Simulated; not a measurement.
# BaTiO3, B3LYP: a self-consistent calculation at fixed positions

Program: an electronic-structure code (development build), plane waves with its own PAW datasets. The cell matches entry 9014756 of the Crystallography Open Database, at 1.019 times its volume per atom.

## Input

Lengths are in Å, energies in eV and positions fractional. Keys for the starting density, mixing and convergence are left out.

```yaml
crystal:
  lattice:
    - [4.029535, 0.0, 0.0]
    - [0.010406, 4.029525, 0.0]
    - [0.010406, 0.010386, 4.029505]
  atoms:
    - { symbol: Ba, position: [0.0, 0.0, 0.0] }
    - { symbol: Ti, position: [0.486, 0.486, 0.486], spin: 1.0 }
    - { symbol: O, position: [0.5084, 0.5084, 0.0185] }
    - { symbol: O, position: [0.0185, 0.5084, 0.5084] }
    - { symbol: O, position: [0.5084, 0.0185, 0.5084] }
kpoints:
  mp_grid: { grid: [3, 3, 3], shift: [0, 0, 0] }
magnetization:
  spin_polarized: true
scf:
  occupations: { method: gaussian, width: 0.14 }
hamiltonian:
  pseudopotentials: { kind: paw }
  xc: b3lyp
basis:
  ecutwfc: 420
```

## Result

The hybrid ran on the mesh above. Its free energy and density were then corrected to a 5×5×5 mesh, by adding the change that a BLYP run showed between the two meshes.

- Free energy: -10187.4854 eV per cell, -2037.4971 eV per atom (its zero depends on the PAW datasets)
- Valence electrons: 40
- k-points at the start of the run: 6
- Spin: collinear, with every site's spin moment under 0.01 μB

Electrons near each atom are the smooth valence density's integral over a sphere (radii in Å: Ba 1.40, Ti 1.40, O 0.95). The spheres may overlap, only waves up to 11 Å⁻¹ are summed, and the values aren't ionic charges.

| Atom | Electrons |
|---|---|
| Ba 1 | 7.43 |
| Ti 2 | 11.74 |
| O 3 | 5.76 |
| O 4 | 5.76 |
| O 5 | 5.76 |

Long-wave Fourier components of the smooth valence density, as its integral over the cell times exp(-iG·r), in electrons:

| h k l | d, Å | Re | Im |
|---|---|---|---|
| 0 0 1 | 4.029 | -8.51 | -0.83 |
| 0 1 0 | 4.029 | -8.51 | -0.83 |
| 1 0 0 | 4.029 | -8.51 | -0.83 |
| 0 1 1 | 2.853 | 5.53 | 2.27 |
| 1 0 1 | 2.853 | 5.53 | 2.27 |
| 1 1 0 | 2.853 | 5.53 | 2.27 |
| 1 0 -1 | 2.846 | 5.52 | 0.00 |
| 0 1 -1 | 2.846 | 5.52 | 0.00 |
| 1 -1 0 | 2.846 | 5.52 | 0.00 |
| 1 1 1 | 2.333 | 7.21 | -4.00 |
| 1 1 -1 | 2.324 | 7.23 | -1.34 |
| 1 -1 1 | 2.324 | 7.23 | -1.34 |
| 1 -1 -1 | 2.324 | 7.23 | 1.34 |
| 0 0 2 | 2.015 | 14.9 | -0.56 |

This state isn't known to be the ground state. A hybrid can settle in a wrong state on a partly filled d or f shell, so these values are doubtful.
